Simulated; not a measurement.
# BTe, PBE with spin-orbit coupling: a self-consistent calculation at fixed positions

Program: an electronic-structure code (development build), plane waves with its own PAW datasets. The cell is a known structure type with other elements put in, then strained and with its atoms displaced. It was generated, and needn't be a real material.

## Input

Lengths are in Å, energies in eV and positions fractional. Keys for the starting density, mixing and convergence are left out.

```yaml
crystal:
  lattice:
    - [-0.057074, 2.758287, 2.596707]
    - [2.637268, -0.004492, 2.544124]
    - [2.656485, 2.724921, -0.023708]
  atoms:
    - { symbol: B, position: [0.015467, 0.041515, 0.04122] }
    - { symbol: Te, position: [0.589287, 0.508371, 0.464683] }
kpoints:
  mp_grid: { grid: [6, 6, 6], shift: [0.5, 0.5, 0.0] }
magnetization:
  noncollinear: true
  spin_orbit: true
scf:
  occupations: { method: fermi_dirac }
hamiltonian:
  pseudopotentials: { kind: paw_fr }
  xc: pbe
basis:
  ecutwfc: 420
```

## Result

- Free energy: -7136.4540 eV per cell, -3568.2270 eV per atom (its zero depends on the PAW datasets)
- Energy extrapolated to zero smearing: -7136.4433 eV per cell
- Valence electrons: 19
- k-points at the start of the run: 108
- Spin: spinor wavefunctions, with every site's spin moment under 0.01 μB

Electrons near each atom are the smooth valence density's integral over a sphere (radii in Å: B 1.15, Te 1.40). The spheres may overlap, only waves up to 11 Å⁻¹ are summed, and the values aren't ionic charges.

| Atom | Electrons |
|---|---|
| B 1 | 2.36 |
| Te 2 | 14.04 |

Long-wave Fourier components of the smooth valence density, as its integral over the cell times exp(-iG·r), in electrons:

| h k l | d, Å | Re | Im |
|---|---|---|---|
| 1 0 0 | 3.132 | -6.82 | 5.02 |
| 0 0 1 | 3.082 | -8.01 | -2.45 |
| 0 1 0 | 3.049 | -8.18 | 0.16 |
| 1 1 1 | 3.043 | -7.66 | 2.85 |
| 1 0 1 | 2.744 | 9.13 | -3.24 |
| 0 1 1 | 2.674 | 9.16 | 0.90 |
| 1 1 0 | 2.581 | 7.53 | -5.00 |
| 1 -1 0 | 1.928 | 5.29 | -2.70 |
| 1 1 2 | 1.902 | 5.68 | -1.18 |
| 2 1 1 | 1.890 | 3.44 | -4.70 |
| 1 0 -1 | 1.885 | 4.17 | -3.82 |
| 0 1 -1 | 1.870 | 5.53 | -1.47 |
| 1 2 1 | 1.831 | 4.89 | -2.43 |
| 2 0 1 | 1.657 | -2.67 | 3.57 |

This state isn't known to be the ground state.
